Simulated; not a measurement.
# P4Cu4Th2, r2SCAN +U: a self-consistent calculation at fixed positions

Program: an electronic-structure code (development build), plane waves with its own PAW datasets. The cell is a crystal's, with a point defect. It was generated, and needn't be a real material.

## Input

Lengths are in Å, energies in eV and positions fractional. Keys for the starting density, mixing and convergence are left out.

```yaml
crystal:
  lattice:
    - [6.076861, 3.500529, -0.010932]
    - [-2.040114, 3.525633, -0.002108]
    - [-0.007085, -0.008001, 6.489123]
  atoms:
    - { symbol: P, position: [0.163655, 0.501393, 0.299481] }
    - { symbol: P, position: [0.663999, 0.014268, 0.274065] }
    - { symbol: P, position: [0.321411, 0.999669, 0.748619] }
    - { symbol: Cu, position: [0.813662, 0.47018, 0.730257] }
    - { symbol: Cu, position: [0.169759, 0.504331, 0.634144] }
    - { symbol: Cu, position: [0.668029, 0.981791, 0.668942] }
    - { symbol: P, position: [0.33332, 0.985597, 0.368052] }
    - { symbol: Cu, position: [0.841159, 0.504017, 0.34657] }
    - { symbol: Th, position: [0.00122, 0.976785, 0.992189] }
    - { symbol: Th, position: [0.51384, 0.488262, 0.008338] }
kpoints:
  mp_grid: { grid: [3, 5, 3], shift: [0.0, 0.0, 0.0] }
magnetization:
  spin_polarized: false
scf:
  occupations: { method: fermi_dirac }
  lower_state_search: "off"
hamiltonian:
  pseudopotentials: { kind: paw }
  xc: r2scan
  hubbard:
    projectors: all-electron-ortho-atomic
    sites: [{ species: Cu, l: d, u_eff: 2.28 }]
total_charge: 1
basis:
  ecutwfc: 500
```

## Result

- Free energy: -56065.3793 eV per cell, -5606.5379 eV per atom (its zero depends on the PAW datasets)
- Energy extrapolated to zero smearing: -56065.3044 eV per cell
- Valence electrons: 119
- k-points at the start of the run: 23
- Spin: not polarised

Electrons near each atom are the smooth valence density's integral over a sphere (radii in Å: P 1.39, Cu 1.40, Th 1.40). The spheres may overlap, only waves up to 11 Å⁻¹ are summed, and the values aren't ionic charges.

| Atom | Electrons |
|---|---|
| P 1 | 4.85 |
| P 2 | 4.68 |
| P 3 | 4.70 |
| Cu 4 | 18.78 |
| Cu 5 | 18.74 |
| Cu 6 | 18.62 |
| P 7 | 4.43 |
| Cu 8 | 18.65 |
| Th 9 | 8.45 |
| Th 10 | 8.50 |

Eigenvalues of the Hubbard occupation matrices (for one spin):

- Cu 4 3d: 0.97 0.97 0.98 0.98 0.98
- Cu 5 3d: 0.95 0.98 0.98 0.98 0.98
- Cu 6 3d: 0.96 0.98 0.98 0.98 0.98
- Cu 8 3d: 0.96 0.97 0.97 0.98 0.99

Long-wave Fourier components of the smooth valence density, as its integral over the cell times exp(-iG·r), in electrons:

| h k l | d, Å | Re | Im |
|---|---|---|---|
| 1 0 0 | 7.013 | 12.8 | 25.1 |
| 0 0 1 | 6.489 | -19.2 | 25.2 |
| 1 0 -1 | 4.770 | -2.08 | -2.78 |
| 1 0 1 | 4.755 | -11.1 | -5.99 |
| 0 1 0 | 4.073 | -26.7 | 0.13 |
| 1 -1 0 | 3.525 | -25.8 | -0.21 |
| 1 1 0 | 3.519 | -22.6 | -1.07 |
| 2 0 0 | 3.506 | -28.6 | -2.51 |
| 0 1 -1 | 3.452 | 11.1 | -1.44 |
| 0 1 1 | 3.448 | 13.5 | -0.13 |
| 0 0 2 | 3.244 | -26.8 | -13.6 |
| 1 -1 -1 | 3.099 | 38.1 | 2.97 |
| 1 1 -1 | 3.097 | 34.9 | 2.45 |
| 1 -1 1 | 3.097 | 6.19 | -17.9 |

This state isn't known to be the ground state.
